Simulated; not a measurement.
# Si4Ta4Ni4, r2SCAN with spin-orbit coupling: a self-consistent calculation at fixed positions

Program: an electronic-structure code (development build), plane waves with its own PAW datasets. The cell is a known structure type with other elements put in, at an estimated volume. It was generated, and needn't be a real material.

## Input

Lengths are in Å, energies in eV and positions fractional. Keys for the starting density, mixing and convergence are left out.

```yaml
crystal:
  lattice:
    - [6.1986, 0.0, 0.0]
    - [0.0, 3.678594, 0.0]
    - [0.0, 0.0, 7.05994]
  atoms:
    - { symbol: Si, position: [0.7327, 0.25, 0.3772] }
    - { symbol: Si, position: [0.7673, 0.75, 0.8772] }
    - { symbol: Si, position: [0.2327, 0.25, 0.1228] }
    - { symbol: Si, position: [0.2673, 0.75, 0.6228] }
    - { symbol: Ta, position: [0.97618, 0.25, 0.6721] }
    - { symbol: Ta, position: [0.52382, 0.75, 0.1721] }
    - { symbol: Ta, position: [0.47618, 0.25, 0.8279] }
    - { symbol: Ta, position: [0.02382, 0.75, 0.3279] }
    - { symbol: Ni, position: [0.35459, 0.25, 0.43558] }
    - { symbol: Ni, position: [0.14541, 0.75, 0.93558] }
    - { symbol: Ni, position: [0.85459, 0.25, 0.06442] }
    - { symbol: Ni, position: [0.64541, 0.75, 0.56442] }
kpoints:
  mp_grid: { grid: [3, 5, 3], shift: [0.5, 0.5, 0.5] }
magnetization:
  noncollinear: true
  spin_orbit: true
scf:
  occupations: { method: fermi_dirac }
hamiltonian:
  pseudopotentials: { kind: paw_fr }
  xc: r2scan
basis:
  ecutwfc: 500
```

## Result

- Free energy: -65620.7144 eV per cell, -5468.3929 eV per atom (its zero depends on the PAW datasets)
- Energy extrapolated to zero smearing: -65620.5944 eV per cell
- Valence electrons: 140
- k-points at the start of the run: 12
- Spin: spinor wavefunctions, with every site's spin moment under 0.01 μB

Electrons near each atom are the smooth valence density's integral over a sphere (radii in Å: Si 1.40, Ta 1.40, Ni 1.38). The spheres may overlap, only waves up to 11 Å⁻¹ are summed, and the values aren't ionic charges.

| Atom | Electrons |
|---|---|
| Si 1 | 4.08 |
| Si 2 | 4.08 |
| Si 3 | 4.08 |
| Si 4 | 4.08 |
| Ta 5 | 11.25 |
| Ta 6 | 11.25 |
| Ta 7 | 11.25 |
| Ta 8 | 11.25 |
| Ni 9 | 18.20 |
| Ni 10 | 18.20 |
| Ni 11 | 18.20 |
| Ni 12 | 18.20 |

Long-wave Fourier components of the smooth valence density, as its integral over the cell times exp(-iG·r), in electrons:

| h k l | d, Å | Re | Im |
|---|---|---|---|
| 1 0 1 | 4.658 | 18.6 | 0.00 |
| 1 0 -1 | 4.658 | 18.6 | 0.00 |
| 0 0 2 | 3.530 | 23.3 | 0.00 |
| 0 1 1 | 3.262 | -0.74 | 0.00 |
| 0 1 -1 | 3.262 | 0.74 | 0.00 |
| 2 0 0 | 3.099 | 7.17 | 0.00 |
| 1 0 2 | 3.067 | 30.3 | 0.00 |
| 1 0 -2 | 3.067 | -30.3 | 0.00 |
| 1 1 1 | 2.887 | 34.4 | 0.00 |
| 1 1 -1 | 2.887 | 34.4 | 0.00 |
| 1 -1 1 | 2.887 | -34.4 | 0.00 |
| 1 -1 -1 | 2.887 | -34.4 | 0.00 |
| 2 0 1 | 2.838 | 13.4 | 0.00 |
| 2 0 -1 | 2.838 | -13.4 | 0.00 |

This state isn't known to be the ground state.
